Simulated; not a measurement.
# Pr2Hg2, a composed functional +U: a self-consistent calculation at fixed positions

Program: an electronic-structure code (development build), plane waves with its own PAW datasets. The cell is strained, with displaced atoms. It was generated, and needn't be a real material.

## Input

Lengths are in Å, energies in eV and positions fractional. Keys for the starting density, mixing and convergence are left out.

```yaml
crystal:
  lattice:
    - [3.794763, 0.007897, -3.789668]
    - [0.00023, 3.810115, -0.007666]
    - [3.807244, -0.007436, 3.802149]
  atoms:
    - { symbol: Pr, position: [0.000116, 0.454508, 0.51101] }
    - { symbol: Pr, position: [0.513142, 0.498803, 0.999816] }
    - { symbol: Hg, position: [0.011962, 0.000987, 0.994487] }
    - { symbol: Hg, position: [0.494964, 0.035938, 0.501258] }
kpoints:
  mp_grid: { grid: [4, 5, 4], shift: [0.5, 0.5, 0.0] }
magnetization:
  spin_polarized: false
scf:
  occupations: { method: fermi_dirac }
hamiltonian:
  pseudopotentials: { kind: paw }
  xc: { exchange: r2scan, correlation: pbesol }
  hubbard:
    projectors: all-electron-ortho-atomic
    sites: [{ species: Pr, l: f, u_eff: 5.84 }]
basis:
  ecutwfc: 500
```

## Result

- Free energy: -41599.1438 eV per cell, -10399.7859 eV per atom (its zero depends on the PAW datasets)
- Energy extrapolated to zero smearing: -41599.0627 eV per cell
- Valence electrons: 66
- k-points at the start of the run: 40
- Spin: not polarised

Electrons near each atom are the smooth valence density's integral over a sphere (radii in Å: Pr 1.40, Hg 1.40). The spheres may overlap, only waves up to 11 Å⁻¹ are summed, and the values aren't ionic charges.

| Atom | Electrons |
|---|---|
| Pr 1 | 10.38 |
| Pr 2 | 10.36 |
| Hg 3 | 18.71 |
| Hg 4 | 18.72 |

Eigenvalues of the Hubbard occupation matrices (for one spin):

- Pr 1 4f: 0.00 0.00 0.00 0.01 0.01 0.01 0.99
- Pr 2 4f: 0.00 0.00 0.00 0.01 0.01 0.01 0.99

Long-wave Fourier components of the smooth valence density, as its integral over the cell times exp(-iG·r), in electrons:

| h k l | d, Å | Re | Im |
|---|---|---|---|
| 0 0 1 | 5.381 | 0.01 | 1.41 |
| 1 0 0 | 5.363 | 0.00 | -1.05 |
| 0 1 0 | 3.810 | 14.9 | -5.57 |
| 1 0 1 | 3.801 | 15.0 | 0.87 |
| 1 0 -1 | 3.796 | 14.9 | -0.93 |
| 0 1 -1 | 3.114 | -0.06 | 4.25 |
| 1 1 0 | 3.110 | 0.42 | -0.60 |
| 0 1 1 | 3.105 | 0.22 | 4.57 |
| 1 -1 0 | 3.102 | 0.61 | -3.04 |
| 1 1 -1 | 2.695 | 31.4 | -2.16 |
| 1 1 1 | 2.691 | 31.5 | -2.16 |
| 1 -1 1 | 2.691 | 31.2 | 0.40 |
| 0 0 2 | 2.690 | 31.9 | -0.02 |
| 1 -1 -1 | 2.684 | 31.2 | 0.39 |

This state isn't known to be the ground state.
